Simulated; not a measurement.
# F4Cl4Sn4H8Na2Ga2, a composed functional: a self-consistent calculation at fixed positions

Program: an electronic-structure code (development build), plane waves with its own PAW datasets. The cell is a stack of two films. It was generated, and needn't be a real material.

## Input

Lengths are in Å, energies in eV and positions fractional. Keys for the starting density, mixing and convergence are left out.

```yaml
crystal:
  lattice:
    - [8.538421, 0.189617, 0.073412]
    - [-0.100821, -4.574788, -0.027612]
    - [0.098984, 0.07002, 10.942474]
  atoms:
    - { symbol: F, position: [0.65321, 0.267006, 0.228066] }
    - { symbol: F, position: [0.141669, 0.776864, 0.051813] }
    - { symbol: F, position: [0.118449, 0.282053, 0.538266] }
    - { symbol: F, position: [0.616213, 0.769431, 0.35041] }
    - { symbol: Cl, position: [0.008936, 0.258329, 0.252184] }
    - { symbol: Cl, position: [0.474026, 0.809421, 0.075571] }
    - { symbol: Cl, position: [0.779249, 0.241065, 0.523768] }
    - { symbol: Cl, position: [0.274951, 0.781638, 0.359972] }
    - { symbol: Sn, position: [0.205966, 0.304272, 0.131607] }
    - { symbol: Sn, position: [0.718397, 0.794267, 0.177894] }
    - { symbol: Sn, position: [0.553347, 0.286057, 0.423757] }
    - { symbol: Sn, position: [0.051575, 0.785102, 0.469434] }
    - { symbol: H, position: [0.059525, 0.666589, 0.858888] }
    - { symbol: H, position: [0.56413, 0.218551, 0.734748] }
    - { symbol: H, position: [0.58909, 0.645796, 0.872775] }
    - { symbol: H, position: [0.07338, 0.260309, 0.72461] }
    - { symbol: H, position: [0.922269, 0.736968, 0.684094] }
    - { symbol: H, position: [0.416997, 0.193492, 0.897191] }
    - { symbol: H, position: [0.754781, 0.169938, 0.905702] }
    - { symbol: H, position: [0.273724, 0.725889, 0.68308] }
    - { symbol: Na, position: [0.064304, 0.121596, 0.915433] }
    - { symbol: Na, position: [0.587488, 0.78735, 0.660722] }
    - { symbol: Ga, position: [0.095188, 0.573981, 0.741027] }
    - { symbol: Ga, position: [0.569014, 0.316645, 0.851172] }
kpoints:
  mp_grid: { grid: [2, 4, 2], shift: [0.0, 0.5, 0.5] }
magnetization:
  spin_polarized: false
scf:
  occupations: { method: methfessel_paxton, width: 0.0907 }
  lower_state_search: "off"
hamiltonian:
  pseudopotentials: { kind: paw }
  xc: { exchange: r2scan, correlation: pbe }
basis:
  ecutwfc: 500
```

## Result

- Free energy: -42414.7218 eV per cell, -1767.2801 eV per atom (its zero depends on the PAW datasets)
- Energy extrapolated to zero smearing: -42414.7218 eV per cell
- Valence electrons: 164
- k-points at the start of the run: 8
- Spin: not polarised

Electrons near each atom are the smooth valence density's integral over a sphere (radii in Å: F 0.96, Cl 1.28, Sn 1.40, H 0.66, Na 1.40, Ga 1.40). The spheres may overlap, only waves up to 11 Å⁻¹ are summed, and the values aren't ionic charges.

| Atom | Electrons |
|---|---|
| F 1 | 6.73 |
| F 2 | 6.70 |
| F 3 | 6.70 |
| F 4 | 6.77 |
| Cl 5 | 6.44 |
| Cl 6 | 6.28 |
| Cl 7 | 6.34 |
| Cl 8 | 6.37 |
| Sn 9 | 12.20 |
| Sn 10 | 12.11 |
| Sn 11 | 12.10 |
| Sn 12 | 12.09 |
| H 13 | 0.81 |
| H 14 | 0.85 |
| H 15 | 0.71 |
| H 16 | 0.76 |
| H 17 | 0.62 |
| H 18 | 0.74 |
| H 19 | 0.61 |
| H 20 | 0.62 |
| Na 21 | 8.29 |
| Na 22 | 8.17 |
| Ga 23 | 12.68 |
| Ga 24 | 12.83 |

Long-wave Fourier components of the smooth valence density, as its integral over the cell times exp(-iG·r), in electrons:

| h k l | d, Å | Re | Im |
|---|---|---|---|
| 0 0 1 | 10.941 | -6.62 | -16.1 |
| 1 0 0 | 8.531 | 1.21 | -1.52 |
| 1 0 1 | 6.785 | 3.87 | -1.38 |
| 1 0 -1 | 6.672 | -8.35 | -15.9 |
| 0 0 2 | 5.470 | -2.98 | 1.37 |
| 1 0 2 | 4.641 | 3.98 | -23.3 |
| 0 1 0 | 4.571 | -5.02 | -3.24 |
| 1 0 -2 | 4.569 | 14.2 | -2.76 |
| 2 0 0 | 4.266 | 16.7 | -72.4 |
| 0 1 -1 | 4.236 | 0.13 | 5.73 |
| 0 1 1 | 4.200 | 5.68 | -15.0 |
| 1 -1 0 | 4.105 | -1.52 | 1.24 |
| 2 0 1 | 3.998 | -4.51 | 25.2 |
| 1 1 0 | 3.957 | 0.08 | 10.8 |

This state isn't known to be the ground state.
